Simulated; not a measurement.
# Cu2Al2O4, BLYP +U with spin-orbit coupling: a self-consistent calculation at fixed positions

Program: an electronic-structure code (development build), plane waves with its own PAW datasets. The cell matches entry 9008313 of the Crystallography Open Database, at 1.030 times its volume per atom.

## Input

Lengths are in Å, energies in eV and positions fractional. Keys for the starting density, mixing and convergence are left out.

```yaml
crystal:
  lattice:
    - [1.443019, 2.499381, 0.0]
    - [-1.443019, 2.499381, 0.0]
    - [0.0, 0.0, 11.403786]
  atoms:
    - { symbol: Cu, position: [0.33333, 0.33334, 0.25], spin: 1, spin_axis: [0.0, 0.0, 1.0] }
    - { symbol: Cu, position: [0.66666, 0.66667, 0.75], spin: 1, spin_axis: [0.0, 0.0, 1.0] }
    - { symbol: Al, position: [0.0, 0.0, 0.0] }
    - { symbol: Al, position: [0.0, 0.0, 0.5] }
    - { symbol: O, position: [0.33333, 0.33334, 0.0859] }
    - { symbol: O, position: [0.66666, 0.66667, 0.5859] }
    - { symbol: O, position: [0.33333, 0.33334, 0.4141] }
    - { symbol: O, position: [0.66667, 0.66667, 0.9141] }
kpoints:
  mp_grid: { grid: [7, 7, 2], shift: [0.0, 0.0, 0.5] }
magnetization:
  noncollinear: true
  spin_orbit: true
scf:
  occupations: { method: fermi_dirac, width: 0.029 }
hamiltonian:
  pseudopotentials: { kind: paw_fr }
  xc: blyp
  hubbard:
    projectors: all-electron-ortho-atomic
    sites: [{ species: Cu, l: d, u_eff: 5.48 }]
basis:
  ecutwfc: 420
```

## Result

- Free energy: -16634.1490 eV per cell, -2079.2686 eV per atom (its zero depends on the PAW datasets)
- Energy extrapolated to zero smearing: -16634.1490 eV per cell
- Valence electrons: 68
- k-points at the start of the run: 8
- Spin: spinor wavefunctions, with every site's spin moment under 0.01 μB

Electrons near each atom are the smooth valence density's integral over a sphere (radii in Å: Cu 1.40, Al 1.40, O 0.95). The spheres may overlap, only waves up to 11 Å⁻¹ are summed, and the values aren't ionic charges.

| Atom | Electrons |
|---|---|
| Cu 1 | 18.93 |
| Cu 2 | 18.93 |
| Al 3 | 3.62 |
| Al 4 | 3.62 |
| O 5 | 5.87 |
| O 6 | 5.87 |
| O 7 | 5.87 |
| O 8 | 5.87 |

Eigenvalues of the Hubbard occupation matrices (spin and orbital together):

- Cu 1 3d: 0.90 0.90 1.00 1.00 1.00 1.00 1.00 1.00 1.00 1.00
- Cu 2 3d: 0.90 0.90 1.00 1.00 1.00 1.00 1.00 1.00 1.00 1.00

Long-wave Fourier components of the smooth valence density, as its integral over the cell times exp(-iG·r), in electrons:

| h k l | d, Å | Re | Im |
|---|---|---|---|
| 0 0 2 | 5.702 | -20.7 | 0.00 |
| 0 0 4 | 2.851 | 19.7 | 0.00 |
| 0 1 0 | 2.499 | -20.9 | 0.00 |
| 1 0 0 | 2.499 | -20.9 | 0.00 |
| 1 1 0 | 2.499 | -20.9 | 0.00 |
| 0 1 1 | 2.441 | -29.6 | 0.00 |
| 0 1 -1 | 2.441 | 29.6 | 0.00 |
| 1 0 1 | 2.441 | -29.6 | 0.00 |
| 1 0 -1 | 2.441 | 29.6 | 0.00 |
| 1 1 1 | 2.441 | 29.6 | 0.00 |
| 1 1 -1 | 2.441 | -29.6 | 0.00 |
| 0 1 2 | 2.289 | 9.24 | 0.00 |
| 0 1 -2 | 2.289 | 9.24 | 0.00 |
| 1 0 2 | 2.289 | 9.24 | 0.00 |

This state isn't known to be the ground state.
